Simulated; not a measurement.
# Ba2Zn2S2O2, r2SCAN0: a self-consistent calculation at fixed positions

Program: an electronic-structure code (development build), plane waves with its own PAW datasets. The cell is strained, with displaced atoms. It was generated, and needn't be a real material.

## Input

Lengths are in Å, energies in eV and positions fractional. Keys for the starting density, mixing and convergence are left out.

```yaml
crystal:
  lattice:
    - [4.153417, -0.056901, -0.011556]
    - [2.169014, -6.734031, -0.008773]
    - [0.017844, -0.002851, -6.203318]
  atoms:
    - { symbol: Ba, position: [0.36831, 0.214414, 0.751788] }
    - { symbol: Ba, position: [0.593668, 0.802813, 0.223531] }
    - { symbol: Zn, position: [0.06898, 0.805306, 0.767659] }
    - { symbol: Zn, position: [0.925995, 0.203997, 0.242905] }
    - { symbol: S, position: [0.700523, 0.610172, 0.742202] }
    - { symbol: S, position: [0.315354, 0.39605, 0.23306] }
    - { symbol: O, position: [0.988322, 0.005037, 0.96836] }
    - { symbol: O, position: [0.99148, 0.991681, 0.494943] }
kpoints:
  mp_grid: { grid: [3, 2, 2], shift: [0, 0, 0] }
magnetization:
  spin_polarized: false
scf:
  occupations: { method: fermi_dirac }
hamiltonian:
  pseudopotentials: { kind: paw }
  xc: r2scan0
basis:
  ecutwfc: 500
```

## Result

The hybrid ran on the mesh above. Its free energy and density were then corrected to a 5×3×3 mesh, by adding the change that an r2SCAN run showed between the two meshes.

- Free energy: -21535.6696 eV per cell, -2691.9587 eV per atom (its zero depends on the PAW datasets)
- Valence electrons: 68
- k-points at the start of the run: 8
- Spin: not polarised

Electrons near each atom are the smooth valence density's integral over a sphere (radii in Å: Ba 1.40, Zn 1.40, S 1.32, O 0.95). The spheres may overlap, only waves up to 11 Å⁻¹ are summed, and the values aren't ionic charges.

| Atom | Electrons |
|---|---|
| Ba 1 | 7.30 |
| Ba 2 | 7.29 |
| Zn 3 | 11.62 |
| Zn 4 | 11.17 |
| S 5 | 5.36 |
| S 6 | 5.34 |
| O 7 | 5.71 |
| O 8 | 5.62 |

Long-wave Fourier components of the smooth valence density, as the integral over the cell of the density times exp(-iG·r), in electrons:

| h k l | d, Å | Re | Im |
|---|---|---|---|
| 0 1 0 | 6.704 | 14.5 | -0.13 |
| 0 0 1 | 6.203 | 3.10 | 1.08 |
| 0 1 1 | 4.555 | -12.5 | 1.50 |
| 0 1 -1 | 4.551 | 13.5 | -0.34 |
| 1 1 0 | 3.998 | 12.8 | 0.22 |
| 1 0 0 | 3.936 | 17.2 | 0.17 |
| 1 1 1 | 3.369 | -10.9 | 0.34 |
| 0 2 0 | 3.352 | -9.99 | 1.73 |
| 1 1 -1 | 3.352 | 11.4 | 0.01 |
| 1 0 1 | 3.331 | 7.33 | 1.51 |
| 1 0 -1 | 3.316 | -6.41 | -2.00 |
| 0 0 2 | 3.102 | -20.3 | 1.33 |
| 1 2 0 | 3.084 | 8.33 | 0.73 |
| 1 -1 0 | 3.001 | 14.4 | 0.73 |

This state isn't known to be the ground state.
